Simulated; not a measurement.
# InO4, r2SCAN: a self-consistent calculation at fixed positions

Program: an electronic-structure code (development build), plane waves with its own PAW datasets. The system is an isolated atom, molecule or cluster in a periodic box.

## Input

Lengths are in Å, energies in eV and positions fractional. Keys for the starting density, mixing and convergence are left out.

```yaml
crystal:
  lattice:
    - [9.567659, 0.0, 0.0]
    - [0.0, 9.567659, 0.0]
    - [0.0, 0.0, 9.567659]
  atoms:
    - { symbol: In, position: [0.5, 0.5, 0.5] }
    - { symbol: O, position: [0.615597113, 0.615597113, 0.615597113] }
    - { symbol: O, position: [0.615597113, 0.384402887, 0.384402887] }
    - { symbol: O, position: [0.384402887, 0.615597113, 0.384402887] }
    - { symbol: O, position: [0.384402887, 0.384402887, 0.615597113] }
kpoints:
  mp_grid: { grid: [1, 1, 1], shift: [0.0, 0.0, 0.0] }
magnetization:
  spin_polarized: true
scf:
  occupations: { method: cold, width: 0.0105 }
hamiltonian:
  pseudopotentials: { kind: paw }
  xc: r2scan
basis:
  ecutwfc: 500
```

## Result

- Free energy: -7870.1838 eV per cell, -1574.0368 eV per atom (its zero depends on the PAW datasets)
- Energy extrapolated to zero smearing: -7870.1838 eV per cell
- Valence electrons: 37
- k-points at the start of the run: 1 (the crystal's symmetry wasn't imposed)
- Spin: collinear
- Total spin moment of the cell: about 5.0 μB

Electrons near each atom are the smooth valence density's integral over a sphere (radii in Å: In 1.40, O 0.95). The spheres may overlap, only waves up to 11 Å⁻¹ are summed, and the values aren't ionic charges. The spin moments are the program's own, from other spheres that don't overlap.

| Atom | Electrons | Spin moment, μB |
|---|---|---|
| In 1 | 12.44 | 0.09 |
| O 2 | 5.36 | 1.04 |
| O 3 | 5.36 | 1.04 |
| O 4 | 5.36 | 1.04 |
| O 5 | 5.36 | 1.04 |

Long-wave Fourier components of the smooth valence density, as its integral over the cell times exp(-iG·r), in electrons:

| h k l | d, Å | Re | Im |
|---|---|---|---|
| 0 0 1 | 9.568 | -29.4 | 0.00 |
| 0 1 0 | 9.568 | -29.4 | 0.00 |
| 1 0 0 | 9.568 | -29.4 | 0.00 |
| 0 1 1 | 6.765 | 23.8 | 0.00 |
| 0 1 -1 | 6.765 | 23.8 | 0.00 |
| 1 0 1 | 6.765 | 23.7 | 0.00 |
| 1 0 -1 | 6.765 | 23.7 | 0.00 |
| 1 1 0 | 6.765 | 23.7 | 0.00 |
| 1 -1 0 | 6.765 | 23.7 | 0.00 |
| 1 1 1 | 5.524 | -19.6 | -6.59 |
| 1 1 -1 | 5.524 | -19.6 | 6.59 |
| 1 -1 1 | 5.524 | -19.6 | 6.59 |
| 1 -1 -1 | 5.524 | -19.6 | -6.59 |
| 0 0 2 | 4.784 | 12.3 | 0.00 |

This state isn't known to be the ground state.
